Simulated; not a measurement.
# ThTi2O6, PBE: a self-consistent calculation at fixed positions

Program: an electronic-structure code (development build), plane waves with its own PAW datasets. The cell is strained, with displaced atoms. It was generated, and needn't be a real material.

## Input

Lengths are in Å, energies in eV and positions fractional. Keys for the starting density, mixing and convergence are left out.

```yaml
crystal:
  lattice:
    - [0.052988, 3.71663, 0.052096]
    - [4.870461, -1.790298, -0.237939]
    - [-1.221875, 1.753329, -5.93093]
  atoms:
    - { symbol: Th, position: [0.012796, 0.016783, 0.984713] }
    - { symbol: Ti, position: [0.823481, 0.280344, 0.577573] }
    - { symbol: Ti, position: [0.148011, 0.745546, 0.399989] }
    - { symbol: O, position: [0.95533, 0.646663, 0.703058] }
    - { symbol: O, position: [0.042343, 0.372806, 0.295726] }
    - { symbol: O, position: [0.650723, 0.169664, 0.888771] }
    - { symbol: O, position: [0.347745, 0.787, 0.104057] }
    - { symbol: O, position: [0.237326, 0.145876, 0.592694] }
    - { symbol: O, position: [0.720224, 0.810988, 0.387172] }
kpoints:
  mp_grid: { grid: [5, 4, 3], shift: [0.0, 0.0, 0.0] }
magnetization:
  spin_polarized: false
scf:
  occupations: { method: fermi_dirac }
  lower_state_search: "off"
hamiltonian:
  pseudopotentials: { kind: paw }
  xc: pbe
basis:
  ecutwfc: 420
```

## Result

- Free energy: -21650.8164 eV per cell, -2405.6463 eV per atom (its zero depends on the PAW datasets)
- Energy extrapolated to zero smearing: -21650.8164 eV per cell
- Valence electrons: 72
- k-points at the start of the run: 31
- Spin: not polarised

Electrons near each atom are the smooth valence density's integral over a sphere (radii in Å: Th 1.40, Ti 1.40, O 0.95). The spheres may overlap, only waves up to 11 Å⁻¹ are summed, and the values aren't ionic charges.

| Atom | Electrons |
|---|---|
| Th 1 | 8.95 |
| Ti 2 | 12.04 |
| Ti 3 | 12.64 |
| O 4 | 5.79 |
| O 5 | 5.82 |
| O 6 | 5.89 |
| O 7 | 5.77 |
| O 8 | 5.76 |
| O 9 | 5.79 |

Long-wave Fourier components of the smooth valence density, as its integral over the cell times exp(-iG·r), in electrons:

| h k l | d, Å | Re | Im |
|---|---|---|---|
| 0 0 1 | 6.003 | -11.9 | -0.80 |
| 0 1 0 | 4.835 | 7.49 | 1.17 |
| 0 1 -1 | 4.105 | -4.52 | -1.81 |
| 0 1 1 | 3.499 | 19.5 | 1.72 |
| 1 0 0 | 3.435 | 16.4 | 0.32 |
| 1 -1 1 | 3.335 | 13.1 | 3.68 |
| 1 -1 0 | 3.283 | -14.2 | -1.33 |
| 1 0 1 | 3.279 | -17.3 | -1.22 |
| 0 0 2 | 3.002 | 7.02 | 2.03 |
| 0 1 -2 | 2.758 | 16.4 | -4.12 |
| 1 0 -1 | 2.753 | -1.15 | -0.88 |
| 1 -1 2 | 2.649 | -0.55 | 0.15 |
| 1 -1 -1 | 2.572 | -6.07 | 2.33 |
| 1 0 2 | 2.526 | -5.31 | 0.72 |

This state isn't known to be the ground state.
